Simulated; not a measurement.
# V2O4, r2SCAN: a self-consistent calculation at fixed positions

Program: an electronic-structure code (development build), plane waves with its own PAW datasets. The cell is a known structure type with other elements put in, at an estimated volume. It was generated, and needn't be a real material.

## Input

Lengths are in Å, energies in eV and positions fractional. Keys for the starting density, mixing and convergence are left out.

```yaml
crystal:
  lattice:
    - [4.48588952, 0.0, 0.0]
    - [0.0, 4.48588952, 0.0]
    - [0.0, 0.0, 2.948807]
  atoms:
    - { symbol: V, position: [0.0, 0.0, 0.0], spin: 1.0 }
    - { symbol: V, position: [0.5, 0.5, 0.5], spin: 1.0 }
    - { symbol: O, position: [0.304, 0.304, 0.0] }
    - { symbol: O, position: [0.696, 0.696, 0.0] }
    - { symbol: O, position: [0.804, 0.196, 0.5] }
    - { symbol: O, position: [0.196, 0.804, 0.5] }
kpoints:
  mp_grid: { grid: [4, 4, 6], shift: [0.5, 0.5, 0.0] }
magnetization:
  spin_polarized: true
scf:
  occupations: { method: gaussian, width: 0.09 }
hamiltonian:
  pseudopotentials: { kind: paw }
  xc: r2scan
basis:
  ecutwfc: 500
```

## Result

- Free energy: -8113.6900 eV per cell, -1352.2817 eV per atom (its zero depends on the PAW datasets)
- Energy extrapolated to zero smearing: -8113.6830 eV per cell
- Valence electrons: 50
- k-points at the start of the run: 12
- Spin: collinear
- Total spin moment of the cell: about 2.0 μB

Electrons near each atom are the smooth valence density's integral over a sphere (radii in Å: V 1.40, O 0.95). The spheres may overlap, only waves up to 11 Å⁻¹ are summed, and the values aren't ionic charges. The spin moments are the program's own, from other spheres that don't overlap.

| Atom | Electrons | Spin moment, μB |
|---|---|---|
| V 1 | 13.28 | 0.91 |
| V 2 | 13.28 | 0.91 |
| O 3 | 5.78 | -0.08 |
| O 4 | 5.78 | -0.08 |
| O 5 | 5.78 | -0.08 |
| O 6 | 5.78 | -0.08 |

Long-wave Fourier components of the smooth valence density, as its integral over the cell times exp(-iG·r), in electrons:

| h k l | d, Å | Re | Im |
|---|---|---|---|
| 1 1 0 | 3.172 | 18.9 | 0.00 |
| 1 -1 0 | 3.172 | 18.9 | 0.00 |
| 0 1 1 | 2.464 | 8.82 | 0.00 |
| 0 1 -1 | 2.464 | 8.82 | 0.00 |
| 1 0 1 | 2.464 | 8.82 | 0.00 |
| 1 0 -1 | 2.464 | 8.82 | 0.00 |
| 0 2 0 | 2.243 | 1.95 | 0.00 |
| 2 0 0 | 2.243 | 1.95 | 0.00 |
| 1 1 1 | 2.160 | -12.0 | 0.00 |
| 1 1 -1 | 2.160 | -12.0 | 0.00 |
| 1 -1 1 | 2.160 | 12.0 | 0.00 |
| 1 -1 -1 | 2.160 | 12.0 | 0.00 |
| 1 2 0 | 2.006 | 7.19 | 0.00 |
| 1 -2 0 | 2.006 | -7.19 | 0.00 |

This state isn't known to be the ground state.
